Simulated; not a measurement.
# Na3F3O3Mo, a composed functional: a self-consistent calculation at fixed positions

Program: an electronic-structure code (development build), plane waves with its own PAW datasets. The cell is strained, with displaced atoms. It was generated, and needn't be a real material.

## Input

Lengths are in Å, energies in eV and positions fractional. Keys for the starting density, mixing and convergence are left out.

```yaml
crystal:
  lattice:
    - [0.001309, -3.248083, 4.632786]
    - [2.687743, -1.724726, -4.623376]
    - [5.802696, 0.012093, 0.010059]
  atoms:
    - { symbol: Na, position: [0.216498, 0.428059, 0.31187] }
    - { symbol: F, position: [0.886146, 0.000674, 0.671927] }
    - { symbol: F, position: [0.333961, 0.219886, 0.670842] }
    - { symbol: F, position: [0.078601, 0.458912, 0.711413] }
    - { symbol: O, position: [0.228379, 0.16148, 0.131163] }
    - { symbol: O, position: [0.693752, 0.95477, 0.169338] }
    - { symbol: O, position: [0.895415, 0.582941, 0.174006] }
    - { symbol: Mo, position: [0.001582, 0.034492, 0.959907] }
    - { symbol: Na, position: [0.727722, 0.456271, 0.781091] }
    - { symbol: Na, position: [0.549089, 0.056785, 0.439383] }
kpoints:
  mp_grid: { grid: [4, 5, 4], shift: [0.5, 0.5, 0.5] }
magnetization:
  spin_polarized: false
scf:
  occupations: { method: fermi_dirac }
  lower_state_search: "off"
hamiltonian:
  pseudopotentials: { kind: paw }
  xc: { exchange: rpw86, correlation: pbe }
basis:
  ecutwfc: 420
```

## Result

- Free energy: -13654.8976 eV per cell, -1365.4898 eV per atom (its zero depends on the PAW datasets)
- Energy extrapolated to zero smearing: -13654.8976 eV per cell
- Valence electrons: 80
- k-points at the start of the run: 40
- Spin: not polarised

Electrons near each atom are the smooth valence density's integral over a sphere (radii in Å: Na 1.40, F 0.96, O 0.95, Mo 1.40). The spheres may overlap, only waves up to 11 Å⁻¹ are summed, and the values aren't ionic charges.

| Atom | Electrons |
|---|---|
| Na 1 | 8.56 |
| F 2 | 6.83 |
| F 3 | 6.79 |
| F 4 | 6.80 |
| O 5 | 5.81 |
| O 6 | 5.68 |
| O 7 | 5.62 |
| Mo 8 | 14.28 |
| Na 9 | 8.47 |
| Na 10 | 8.41 |

Long-wave Fourier components of the smooth valence density, as its integral over the cell times exp(-iG·r), in electrons:

| h k l | d, Å | Re | Im |
|---|---|---|---|
| 0 0 1 | 4.849 | 2.86 | 3.85 |
| 1 0 0 | 4.665 | 13.9 | 1.07 |
| 1 -1 0 | 4.630 | 10.6 | 4.07 |
| 0 1 1 | 4.604 | 10.4 | 0.67 |
| 0 1 0 | 4.074 | 6.95 | -17.9 |
| 1 0 1 | 4.050 | 8.79 | 10.3 |
| 1 -1 -1 | 4.046 | 5.92 | -8.94 |
| 1 0 -1 | 2.936 | 17.0 | -2.29 |
| 1 -1 1 | 2.920 | 18.3 | 0.18 |
| 0 1 2 | 2.897 | 20.6 | -1.54 |
| 2 -1 0 | 2.829 | 16.1 | -1.98 |
| 1 1 1 | 2.826 | 16.7 | 0.91 |
| 1 -2 -1 | 2.809 | 16.3 | -5.45 |
| 0 1 -1 | 2.513 | -2.95 | 5.86 |

This state isn't known to be the ground state.
